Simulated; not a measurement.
# La2Se3V2O2, PBE: a self-consistent calculation at fixed positions

Program: an electronic-structure code (development build), plane waves with its own PAW datasets. The cell is a crystal's, with a point defect. It was generated, and needn't be a real material.

## Input

Lengths are in Å, energies in eV and positions fractional. Keys for the starting density, mixing and convergence are left out.

```yaml
crystal:
  lattice:
    - [0.080215, 3.944634, -0.074647]
    - [5.670472, -1.851429, -0.019752]
    - [0.109754, 0.16265, -8.078439]
  atoms:
    - { symbol: La, position: [0.221768, 0.461847, 0.809195] }
    - { symbol: La, position: [0.76865, 0.534498, 0.193785] }
    - { symbol: Se, position: [0.946078, 0.898093, 0.803826] }
    - { symbol: Se, position: [0.058245, 0.096502, 0.196939] }
    - { symbol: Se, position: [0.646275, 0.286, 0.535863] }
    - { symbol: V, position: [0.484383, 0.004846, 0.001068] }
    - { symbol: V, position: [0.988704, 0.990869, 0.496971] }
    - { symbol: O, position: [0.647287, 0.329897, 0.93712] }
    - { symbol: O, position: [0.36074, 0.670078, 0.062953] }
kpoints:
  mp_grid: { grid: [5, 3, 3], shift: [0.0, 0.0, 0.0] }
magnetization:
  spin_polarized: false
scf:
  occupations: { method: fermi_dirac }
  lower_state_search: "off"
hamiltonian:
  pseudopotentials: { kind: paw }
  xc: pbe
basis:
  ecutwfc: 420
```

## Result

- Free energy: -35876.8720 eV per cell, -3986.3191 eV per atom (its zero depends on the PAW datasets)
- Energy extrapolated to zero smearing: -35876.6454 eV per cell
- Valence electrons: 108
- k-points at the start of the run: 23
- Spin: not polarised

Electrons near each atom are the smooth valence density's integral over a sphere (radii in Å: La 1.40, Se 1.40, V 1.40, O 0.95). The spheres may overlap, only waves up to 11 Å⁻¹ are summed, and the values aren't ionic charges.

| Atom | Electrons |
|---|---|
| La 1 | 8.30 |
| La 2 | 8.30 |
| Se 3 | 15.19 |
| Se 4 | 15.23 |
| Se 5 | 15.10 |
| V 6 | 12.55 |
| V 7 | 11.95 |
| O 8 | 5.76 |
| O 9 | 5.74 |

Long-wave Fourier components of the smooth valence density, as its integral over the cell times exp(-iG·r), in electrons:

| h k l | d, Å | Re | Im |
|---|---|---|---|
| 0 0 1 | 8.073 | 12.5 | 2.99 |
| 0 1 0 | 5.706 | 21.5 | -13.4 |
| 0 1 1 | 4.709 | -4.78 | 10.9 |
| 0 1 -1 | 4.611 | 5.96 | 13.1 |
| 0 0 2 | 4.036 | 9.59 | -5.07 |
| 1 0 0 | 3.772 | 11.1 | 9.51 |
| 1 -1 0 | 3.678 | 12.8 | -11.1 |
| 1 0 1 | 3.477 | -12.3 | -12.1 |
| 1 -1 1 | 3.384 | -3.98 | 5.19 |
| 1 0 -1 | 3.361 | -4.99 | -9.35 |
| 0 1 2 | 3.330 | -1.87 | -8.96 |
| 1 -1 -1 | 3.312 | -8.65 | 9.53 |
| 0 1 -2 | 3.261 | 10.1 | -11.1 |
| 0 2 0 | 2.853 | 15.2 | 5.42 |

This state isn't known to be the ground state.
